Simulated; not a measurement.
# Te4S8Se, PBE: a self-consistent calculation at fixed positions

Program: an electronic-structure code (development build), plane waves with its own PAW datasets. The cell is a crystal's, with a point defect. It was generated, and needn't be a real material.

## Input

Lengths are in Å, energies in eV and positions fractional. Keys for the starting density, mixing and convergence are left out.

```yaml
crystal:
  lattice:
    - [6.016202, 0.003027, -0.082557]
    - [0.003069, 6.14168, -0.100745]
    - [-0.110701, -0.133226, 8.113537]
  atoms:
    - { symbol: Te, position: [0.003806, 0.048706, 0.977204] }
    - { symbol: Te, position: [0.47492, 0.022454, 0.503884] }
    - { symbol: Te, position: [0.503111, 0.48114, 0.948473] }
    - { symbol: Te, position: [0.044729, 0.512418, 0.487639] }
    - { symbol: S, position: [0.391547, 0.369211, 0.434578] }
    - { symbol: S, position: [0.054045, 0.643288, 0.917589] }
    - { symbol: S, position: [0.933262, 0.129123, 0.61268] }
    - { symbol: S, position: [0.621423, 0.863316, 0.0866] }
    - { symbol: S, position: [0.5831, 0.573761, 0.537437] }
    - { symbol: S, position: [0.910544, 0.372533, 0.08505] }
    - { symbol: S, position: [0.084142, 0.88234, 0.40894] }
    - { symbol: S, position: [0.436433, 0.101125, 0.912958] }
    - { symbol: Se, position: [0.848175, 0.144257, 0.250753] }
kpoints:
  mp_grid: { grid: [3, 3, 3], shift: [0.5, 0.5, 0.0] }
magnetization:
  spin_polarized: false
scf:
  occupations: { method: fermi_dirac }
  lower_state_search: "off"
hamiltonian:
  pseudopotentials: { kind: paw }
  xc: pbe
basis:
  ecutwfc: 420
```

## Result

- Free energy: -40594.7474 eV per cell, -3122.6729 eV per atom (its zero depends on the PAW datasets)
- Energy extrapolated to zero smearing: -40594.6272 eV per cell
- Valence electrons: 128
- k-points at the start of the run: 14
- Spin: not polarised

Electrons near each atom are the smooth valence density's integral over a sphere (radii in Å: Te 1.40, S 1.32, Se 1.40). The spheres may overlap, only waves up to 11 Å⁻¹ are summed, and the values aren't ionic charges.

| Atom | Electrons |
|---|---|
| Te 1 | 14.29 |
| Te 2 | 14.14 |
| Te 3 | 14.03 |
| Te 4 | 14.20 |
| S 5 | 6.03 |
| S 6 | 5.26 |
| S 7 | 5.19 |
| S 8 | 5.26 |
| S 9 | 5.66 |
| S 10 | 5.90 |
| S 11 | 5.40 |
| S 12 | 5.32 |
| Se 13 | 15.51 |

Long-wave Fourier components of the smooth valence density, as its integral over the cell times exp(-iG·r), in electrons:

| h k l | d, Å | Re | Im |
|---|---|---|---|
| 0 0 1 | 8.108 | -1.14 | -9.33 |
| 0 1 0 | 6.139 | 8.06 | -18.3 |
| 1 0 0 | 6.014 | 9.25 | 7.01 |
| 0 1 -1 | 4.974 | 9.75 | 5.91 |
| 1 0 -1 | 4.895 | -9.10 | 18.5 |
| 0 1 1 | 4.819 | -5.86 | -10.7 |
| 1 0 1 | 4.769 | 13.1 | -2.46 |
| 1 1 0 | 4.297 | 13.1 | 2.31 |
| 1 -1 0 | 4.296 | -2.35 | 11.5 |
| 0 0 2 | 4.054 | 45.4 | 12.1 |
| 1 1 -1 | 3.865 | 27.0 | 0.59 |
| 1 -1 1 | 3.801 | 39.9 | 10.9 |
| 1 -1 -1 | 3.790 | 14.3 | -4.96 |
| 1 1 1 | 3.732 | 27.3 | -11.8 |

This state isn't known to be the ground state.
